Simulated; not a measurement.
# Pr4, r2SCAN with spin-orbit coupling: a self-consistent calculation at fixed positions

Program: an electronic-structure code (development build), plane waves with its own PAW datasets. The cell matches entry 9008527 of the Crystallography Open Database, at 0.989 times its volume per atom.

## Input

Lengths are in Å, energies in eV and positions fractional. Keys for the starting density, mixing and convergence are left out.

```yaml
crystal:
  lattice:
    - [3.659053, 0.0, 0.0]
    - [-1.829527, 3.168835, 0.0]
    - [0.0, 0.0, 11.792065]
  atoms:
    - { symbol: Pr, position: [0.0, 0.0, 0.0], spin: 2, spin_axis: [1.0, 0.0, 0.0] }
    - { symbol: Pr, position: [0.0, 0.0, 0.5], spin: 2, spin_axis: [1.0, 0.0, 0.0] }
    - { symbol: Pr, position: [0.33333, 0.66667, 0.75], spin: 2, spin_axis: [1.0, 0.0, 0.0] }
    - { symbol: Pr, position: [0.66666, 0.33333, 0.25], spin: 2, spin_axis: [1.0, 0.0, 0.0] }
kpoints:
  mp_grid: { grid: [6, 6, 2], shift: [0.0, 0.0, 0.5] }
magnetization:
  noncollinear: true
  spin_orbit: true
scf:
  occupations: { method: fermi_dirac }
hamiltonian:
  pseudopotentials: { kind: paw_fr }
  xc: r2scan
basis:
  ecutwfc: 500
```

## Result

- Free energy: -27733.3168 eV per cell, -6933.3292 eV per atom (its zero depends on the PAW datasets)
- Energy extrapolated to zero smearing: -27733.1187 eV per cell
- Valence electrons: 52
- k-points at the start of the run: 13
- Spin: spinor wavefunctions
- Total spin moment of the cell: about (11.8, 0.0, 0.0) μB

Electrons near each atom are the smooth valence density's integral over a sphere (radii in Å: Pr 1.40). The spheres may overlap, only waves up to 11 Å⁻¹ are summed, and the values aren't ionic charges. The spin moments are the program's own, under a smooth weight round each atom that overlaps its neighbours', so an atom can show some of a neighbour's spin and they needn't add up to the total.

| Atom | Electrons | Spin moment (x, y, z), μB |
|---|---|---|
| Pr 1 | 10.52 | 2.29, 0.00, 0.00 |
| Pr 2 | 10.52 | 2.29, 0.00, 0.00 |
| Pr 3 | 10.51 | 2.22, 0.00, 0.00 |
| Pr 4 | 10.51 | 2.22, 0.00, 0.00 |

Long-wave Fourier components of the smooth valence density, as its integral over the cell times exp(-iG·r), in electrons:

| h k l | d, Å | Re | Im |
|---|---|---|---|
| 0 1 0 | 3.169 | 6.00 | 0.00 |
| 1 -1 0 | 3.169 | 5.99 | 0.00 |
| 1 0 0 | 3.169 | 5.99 | 0.00 |
| 0 1 1 | 3.060 | -9.90 | 0.00 |
| 0 1 -1 | 3.060 | 9.90 | 0.00 |
| 1 -1 1 | 3.060 | -9.89 | 0.00 |
| 1 -1 -1 | 3.060 | 9.89 | 0.00 |
| 1 0 1 | 3.060 | 9.89 | 0.00 |
| 1 0 -1 | 3.060 | -9.89 | 0.00 |
| 0 0 4 | 2.948 | 21.9 | 0.00 |
| 0 1 2 | 2.791 | 15.2 | 0.00 |
| 0 1 -2 | 2.791 | 15.2 | 0.00 |
| 1 -1 2 | 2.791 | 15.2 | 0.00 |
| 1 -1 -2 | 2.791 | 15.2 | 0.00 |

A later search on this cell and these settings reached a lower state, so the state above isn't the ground state. An open f shell has many self-consistent states, and a run often ends in a higher one.
